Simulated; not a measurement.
# CuI, a composed functional: a self-consistent calculation at fixed positions

Program: an electronic-structure code (development build), plane waves with its own PAW datasets. The cell matches entry 1011239 of the Crystallography Open Database, at 1.028 times its volume per atom.

## Input

Lengths are in Å, energies in eV and positions fractional. Keys for the starting density, mixing and convergence are left out.

```yaml
crystal:
  lattice:
    - [0.0, 3.07866537, 3.07866537]
    - [3.07866537, 0.0, 3.07866537]
    - [3.07866537, 3.07866537, 0.0]
  atoms:
    - { symbol: Cu, position: [0.0, 0.0, 0.0] }
    - { symbol: I, position: [0.25, 0.25, 0.25] }
kpoints:
  mp_grid: { grid: [5, 5, 5], shift: [0.0, 0.0, 0.0] }
magnetization:
  spin_polarized: false
scf:
  occupations: { method: fermi_dirac }
  lower_state_search: "off"
hamiltonian:
  pseudopotentials: { kind: paw }
  xc: { exchange: r2scan, correlation: pbe }
basis:
  ecutwfc: 500
```

## Result

- Free energy: -14158.5402 eV per cell, -7079.2701 eV per atom (its zero depends on the PAW datasets)
- Energy extrapolated to zero smearing: -14158.5402 eV per cell
- Valence electrons: 36
- k-points at the start of the run: 10
- Spin: not polarised

Electrons near each atom are the smooth valence density's integral over a sphere (radii in Å: Cu 1.40, I 1.40). The spheres may overlap, only waves up to 11 Å⁻¹ are summed, and the values aren't ionic charges.

| Atom | Electrons |
|---|---|
| Cu 1 | 18.43 |
| I 2 | 15.07 |

Long-wave Fourier components of the smooth valence density, as its integral over the cell times exp(-iG·r), in electrons:

| h k l | d, Å | Re | Im |
|---|---|---|---|
| 0 0 1 | 3.555 | 15.6 | -11.5 |
| 0 1 0 | 3.555 | 15.6 | -11.5 |
| 1 0 0 | 3.555 | 15.6 | -11.5 |
| 1 1 1 | 3.555 | 15.6 | 11.5 |
| 0 1 1 | 3.079 | 4.46 | 0.00 |
| 1 0 1 | 3.079 | 4.46 | 0.00 |
| 1 1 0 | 3.079 | 4.46 | 0.00 |
| 0 1 -1 | 2.177 | 19.4 | 0.00 |
| 1 0 -1 | 2.177 | 19.4 | 0.00 |
| 1 1 2 | 2.177 | 19.4 | 0.00 |
| 1 2 1 | 2.177 | 19.4 | 0.00 |
| 1 -1 0 | 2.177 | 19.4 | 0.00 |
| 2 1 1 | 2.177 | 19.4 | 0.00 |
| 0 1 2 | 1.857 | 10.8 | 5.81 |

This state isn't known to be the ground state.
